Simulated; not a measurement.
# Sm2Cr2O8, PBE: a self-consistent calculation at fixed positions

Program: an electronic-structure code (development build), plane waves with its own PAW datasets. The cell is strained, with displaced atoms. It was generated, and needn't be a real material.

## Input

Lengths are in Å, energies in eV and positions fractional. Keys for the starting density, mixing and convergence are left out.

```yaml
crystal:
  lattice:
    - [-3.61666, 3.867154, 3.140677]
    - [3.661833, -3.783936, 3.097276]
    - [3.46696, 3.634237, -3.045741]
  atoms:
    - { symbol: Sm, position: [0.999777, 0.995351, 0.008183] }
    - { symbol: Sm, position: [0.736769, 0.255633, 0.501094] }
    - { symbol: Cr, position: [0.492592, 0.488637, 0.004559] }
    - { symbol: Cr, position: [0.257602, 0.758938, 0.515368] }
    - { symbol: O, position: [0.501475, 0.334703, 0.181894] }
    - { symbol: O, position: [0.062868, 0.378984, 0.304554] }
    - { symbol: O, position: [0.137522, 0.327411, 0.818402] }
    - { symbol: O, position: [0.074367, 0.749936, 0.671344] }
    - { symbol: O, position: [0.232436, 0.898616, 0.305428] }
    - { symbol: O, position: [0.665901, 0.500313, 0.824487] }
    - { symbol: O, position: [0.595417, 0.918863, 0.674213] }
    - { symbol: O, position: [0.660023, 0.832625, 0.173423] }
kpoints:
  mp_grid: { grid: [4, 4, 4], shift: [0.5, 0.5, 0.0] }
magnetization:
  spin_polarized: false
scf:
  occupations: { method: fermi_dirac }
  lower_state_search: "off"
hamiltonian:
  pseudopotentials: { kind: paw }
  xc: pbe
basis:
  ecutwfc: 420
```

## Result

- Free energy: -27785.1561 eV per cell, -2315.4297 eV per atom (its zero depends on the PAW datasets)
- Energy extrapolated to zero smearing: -27784.4029 eV per cell
- Valence electrons: 108
- k-points at the start of the run: 32
- Spin: not polarised

Electrons near each atom are the smooth valence density's integral over a sphere (radii in Å: Sm 1.40, Cr 1.40, O 0.95). The spheres may overlap, only waves up to 11 Å⁻¹ are summed, and the values aren't ionic charges.

| Atom | Electrons |
|---|---|
| Sm 1 | 13.74 |
| Sm 2 | 13.70 |
| Cr 3 | 16.64 |
| Cr 4 | 16.24 |
| O 5 | 5.80 |
| O 6 | 5.65 |
| O 7 | 5.63 |
| O 8 | 5.83 |
| O 9 | 5.69 |
| O 10 | 5.78 |
| O 11 | 5.71 |
| O 12 | 5.75 |

Long-wave Fourier components of the smooth valence density, as its integral over the cell times exp(-iG·r), in electrons:

| h k l | d, Å | Re | Im |
|---|---|---|---|
| 1 -1 0 | 5.273 | 0.28 | -1.36 |
| 0 0 1 | 5.060 | 0.77 | -0.38 |
| 1 0 0 | 4.857 | -2.48 | -1.73 |
| 0 1 -1 | 4.732 | -1.11 | -1.81 |
| 0 1 0 | 4.728 | -2.14 | 1.78 |
| 1 0 -1 | 4.657 | -0.51 | 0.92 |
| 1 -1 1 | 3.747 | 48.8 | -0.95 |
| 1 -1 -1 | 3.562 | 47.8 | 2.90 |
| 1 1 -1 | 3.118 | 0.27 | 1.79 |
| 2 -1 0 | 2.989 | -7.01 | 8.34 |
| 1 -2 1 | 2.947 | -8.93 | -8.20 |
| 1 0 1 | 2.926 | -6.28 | 6.50 |
| 1 -2 0 | 2.899 | -9.14 | 8.80 |
| 2 -1 -1 | 2.893 | -9.12 | -7.88 |

This state isn't known to be the ground state.
